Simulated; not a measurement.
# O3CoPr, a composed functional: a self-consistent calculation at fixed positions

Program: an electronic-structure code (development build), plane waves with its own PAW datasets. The cell is a known structure type with other elements put in, at an estimated volume. It was generated, and needn't be a real material.

## Input

Lengths are in Å, energies in eV and positions fractional. Keys for the starting density, mixing and convergence are left out.

```yaml
crystal:
  lattice:
    - [3.801269, 0.0, 0.0]
    - [0.0, 3.801269, 0.0]
    - [0.0, 0.0, 3.801269]
  atoms:
    - { symbol: O, position: [0.5, 0.5, 0.0], spin: 0.0 }
    - { symbol: O, position: [0.0, 0.5, 0.5], spin: 0.0 }
    - { symbol: O, position: [0.5, 0.0, 0.5], spin: 0.0 }
    - { symbol: Co, position: [0.5, 0.5, 0.5], spin: 3.0 }
    - { symbol: Pr, position: [0.0, 0.0, 0.0], spin: -2.0 }
kpoints:
  mp_grid: { grid: [5, 5, 5], shift: [0, 0, 0] }
magnetization:
  spin_polarized: true
scf:
  occupations: { method: fermi_dirac, width: 0.0247 }
hamiltonian:
  pseudopotentials: { kind: paw }
  xc:
    exchange: pbe
    correlation: pbe
    exx: { coeff: 0.173, omega: 0.29 }
basis:
  ecutwfc: 420
```

## Result

- Free energy: -13766.9683 eV per cell, -2753.3937 eV per atom (its zero depends on the PAW datasets)
- Energy extrapolated to zero smearing: -13766.9683 eV per cell
- Valence electrons: 48
- k-points at the start of the run: 10
- Spin: collinear
- Total spin moment of the cell: about -2.0 μB

Electrons near each atom are the smooth valence density's integral over a sphere (radii in Å: O 0.95, Co 1.39, Pr 1.40). The spheres may overlap, only waves up to 11 Å⁻¹ are summed, and the values aren't ionic charges. The spin moments are the program's own, from other spheres that don't overlap.

| Atom | Electrons | Spin moment, μB |
|---|---|---|
| O 1 | 5.74 | 0.01 |
| O 2 | 5.74 | 0.01 |
| O 3 | 5.74 | 0.01 |
| Co 4 | 17.94 | 0.00 |
| Pr 5 | 10.25 | -1.96 |

Long-wave Fourier components of the smooth valence density, as the integral over the cell of the density times exp(-iG·r), in electrons:

| h k l | d, Å | Re | Im |
|---|---|---|---|
| 0 0 1 | 3.801 | -11.4 | 0.00 |
| 0 1 0 | 3.801 | -11.4 | 0.00 |
| 1 0 0 | 3.801 | -11.4 | 0.00 |
| 0 1 1 | 2.688 | 12.2 | 0.00 |
| 0 1 -1 | 2.688 | 12.2 | 0.00 |
| 1 0 1 | 2.688 | 12.2 | 0.00 |
| 1 0 -1 | 2.688 | 12.2 | 0.00 |
| 1 1 0 | 2.688 | 12.2 | 0.00 |
| 1 -1 0 | 2.688 | 12.2 | 0.00 |
| 1 1 1 | 2.195 | 3.13 | 0.00 |
| 1 1 -1 | 2.195 | 3.13 | 0.00 |
| 1 -1 1 | 2.195 | 3.13 | 0.00 |
| 1 -1 -1 | 2.195 | 3.19 | 0.00 |
| 0 0 2 | 1.901 | 19.5 | 0.00 |

This state isn't known to be the ground state. A hybrid can settle in a wrong state on a partly filled d or f shell, so these values are doubtful.
